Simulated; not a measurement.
# Ge2Pt2Y2, PBE: a self-consistent calculation at fixed positions

Program: an electronic-structure code (development build), plane waves with its own PAW datasets. The cell is a known structure type with other elements put in, then strained and with its atoms displaced. It was generated, and needn't be a real material.

## Input

Lengths are in Å, energies in eV and positions fractional. Keys for the starting density, mixing and convergence are left out.

```yaml
crystal:
  lattice:
    - [2.087008, 3.576048, 0.025424]
    - [-2.185183, 3.632729, 0.081561]
    - [-0.093034, 0.102366, 7.065435]
  atoms:
    - { symbol: Ge, position: [0.320004, 0.338382, 0.841106] }
    - { symbol: Ge, position: [0.653396, 0.666627, 0.331697] }
    - { symbol: Pt, position: [0.324797, 0.346416, 0.244322] }
    - { symbol: Pt, position: [0.646881, 0.680846, 0.752717] }
    - { symbol: "Y", position: [0.008414, 0.008121, 0.030493] }
    - { symbol: "Y", position: [0.025078, 0.001303, 0.517134] }
kpoints:
  mp_grid: { grid: [5, 5, 3], shift: [0.0, 0.5, 0.0] }
magnetization:
  spin_polarized: false
scf:
  occupations: { method: fermi_dirac, width: 0.1145 }
  lower_state_search: "off"
hamiltonian:
  pseudopotentials: { kind: paw }
  xc: pbe
basis:
  ecutwfc: 420
```

## Result

- Free energy: -41338.7211 eV per cell, -6889.7868 eV per atom (its zero depends on the PAW datasets)
- Energy extrapolated to zero smearing: -41338.6555 eV per cell
- Valence electrons: 86
- k-points at the start of the run: 38
- Spin: not polarised

Electrons near each atom are the smooth valence density's integral over a sphere (radii in Å: Ge 1.40, Pt 1.40, Y 1.40). The spheres may overlap, only waves up to 11 Å⁻¹ are summed, and the values aren't ionic charges.

| Atom | Electrons |
|---|---|
| Ge 1 | 13.39 |
| Ge 2 | 13.42 |
| Pt 3 | 17.28 |
| Pt 4 | 17.21 |
| Y 5 | 9.12 |
| Y 6 | 9.06 |

Long-wave Fourier components of the smooth valence density, as the integral over the cell of the density times exp(-iG·r), in electrons:

| h k l | d, Å | Re | Im |
|---|---|---|---|
| 0 0 1 | 7.061 | 1.40 | -1.16 |
| 0 1 0 | 3.716 | -10.7 | 0.89 |
| 1 0 0 | 3.632 | -11.3 | -3.46 |
| 1 1 0 | 3.602 | -9.62 | -2.49 |
| 0 0 2 | 3.531 | -22.6 | 14.5 |
| 0 1 1 | 3.340 | -6.40 | -8.33 |
| 1 1 1 | 3.247 | 4.26 | 8.36 |
| 0 1 -1 | 3.239 | 4.53 | -10.6 |
| 1 0 -1 | 3.239 | 4.92 | -7.80 |
| 1 0 1 | 3.220 | -4.43 | -9.47 |
| 1 1 -1 | 3.172 | -6.41 | 10.8 |
| 0 1 2 | 2.609 | 21.2 | -12.3 |
| 1 1 2 | 2.559 | 21.2 | -9.90 |
| 1 0 -2 | 2.541 | 21.6 | 9.57 |

This state isn't known to be the ground state.
